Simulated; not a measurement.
# N9P3FNiPd, PBE: a self-consistent calculation at fixed positions

Program: an electronic-structure code (development build), plane waves with its own PAW datasets. The cell is a crystal's, with a point defect. It was generated, and needn't be a real material.

## Input

Lengths are in Å, energies in eV and positions fractional. Keys for the starting density, mixing and convergence are left out.

```yaml
crystal:
  lattice:
    - [5.027798, 2.908892, 2.297027]
    - [-5.005141, 2.868787, 2.298106]
    - [-0.023403, -5.791869, 2.315351]
  atoms:
    - { symbol: "N", position: [0.647729, 0.924533, 0.952684] }
    - { symbol: "N", position: [0.941438, 0.620163, 0.895011] }
    - { symbol: "N", position: [0.90521, 0.955292, 0.636672] }
    - { symbol: P, position: [0.488935, 0.04617, 0.910549] }
    - { symbol: P, position: [0.891003, 0.472123, 0.032999] }
    - { symbol: P, position: [0.013578, 0.885094, 0.474236] }
    - { symbol: "N", position: [0.291535, 0.878768, 0.619937] }
    - { symbol: "N", position: [0.620419, 0.280567, 0.856557] }
    - { symbol: "N", position: [0.867258, 0.618988, 0.264468] }
    - { symbol: F, position: [0.496216, 0.49758, 0.473291] }
    - { symbol: "N", position: [0.3713, 0.090463, 0.090178] }
    - { symbol: "N", position: [0.070977, 0.358395, 0.116867] }
    - { symbol: "N", position: [0.11144, 0.056769, 0.36302] }
    - { symbol: Ni, position: [0.993309, 0.003773, 0.007605] }
    - { symbol: Pd, position: [0.473195, 0.618256, 0.065394] }
  symmetry: { detect: false, time_reversal: true }
kpoints:
  mp_grid: { grid: [4, 4, 4], shift: [0.0, 0.5, 0.0] }
magnetization:
  spin_polarized: true
scf:
  occupations: { method: fermi_dirac }
  lower_state_search: "off"
hamiltonian:
  pseudopotentials: { kind: paw }
  xc: pbe
total_charge: 2
basis:
  ecutwfc: 420
```

## Result

- Free energy: -19330.9997 eV per cell, -1288.7333 eV per atom (its zero depends on the PAW datasets)
- Energy extrapolated to zero smearing: -19330.8127 eV per cell
- Valence electrons: 101
- k-points at the start of the run: 32
- Spin: collinear
- Total spin moment of the cell: about 3.5 μB

Electrons near each atom are the smooth valence density's integral over a sphere (radii in Å: N 1.02, P 1.39, F 0.96, Ni 1.38, Pd 1.40). The spheres may overlap, only waves up to 11 Å⁻¹ are summed, and the values aren't ionic charges. The spin moments are the program's own, from other spheres that don't overlap.

| Atom | Electrons | Spin moment, μB |
|---|---|---|
| N 1 | 5.10 | 0.07 |
| N 2 | 4.89 | 0.41 |
| N 3 | 4.99 | 0.34 |
| P 4 | 8.87 | 0.00 |
| P 5 | 9.24 | 0.01 |
| P 6 | 8.92 | 0.00 |
| N 7 | 4.90 | 0.42 |
| N 8 | 5.19 | 0.10 |
| N 9 | 5.31 | 0.00 |
| F 10 | 6.33 | 0.66 |
| N 11 | 4.81 | 0.36 |
| N 12 | 4.83 | 0.30 |
| N 13 | 4.81 | -0.38 |
| Ni 14 | 17.75 | -0.10 |
| Pd 15 | 16.56 | 0.10 |

Long-wave Fourier components of the smooth valence density, as its integral over the cell times exp(-iG·r), in electrons:

| h k l | d, Å | Re | Im |
|---|---|---|---|
| 0 0 1 | 5.417 | 34.4 | -6.59 |
| 1 0 0 | 5.409 | 5.05 | 1.43 |
| 0 1 0 | 5.396 | 9.83 | 11.1 |
| 1 0 -1 | 5.030 | 6.05 | 7.64 |
| 1 -1 0 | 5.016 | 25.6 | -2.08 |
| 0 1 -1 | 4.996 | 2.67 | -9.81 |
| 1 -1 -1 | 3.690 | 0.09 | 20.5 |
| 1 -1 1 | 3.671 | 7.65 | 0.64 |
| 1 1 -1 | 3.669 | 10.6 | -6.20 |
| 0 1 1 | 3.215 | 5.62 | 9.26 |
| 1 0 1 | 3.211 | -2.25 | 3.67 |
| 1 1 0 | 3.206 | 19.9 | -7.04 |
| 1 0 -2 | 2.975 | 7.26 | -5.10 |
| 2 0 -1 | 2.971 | 20.0 | 8.66 |

This state isn't known to be the ground state.
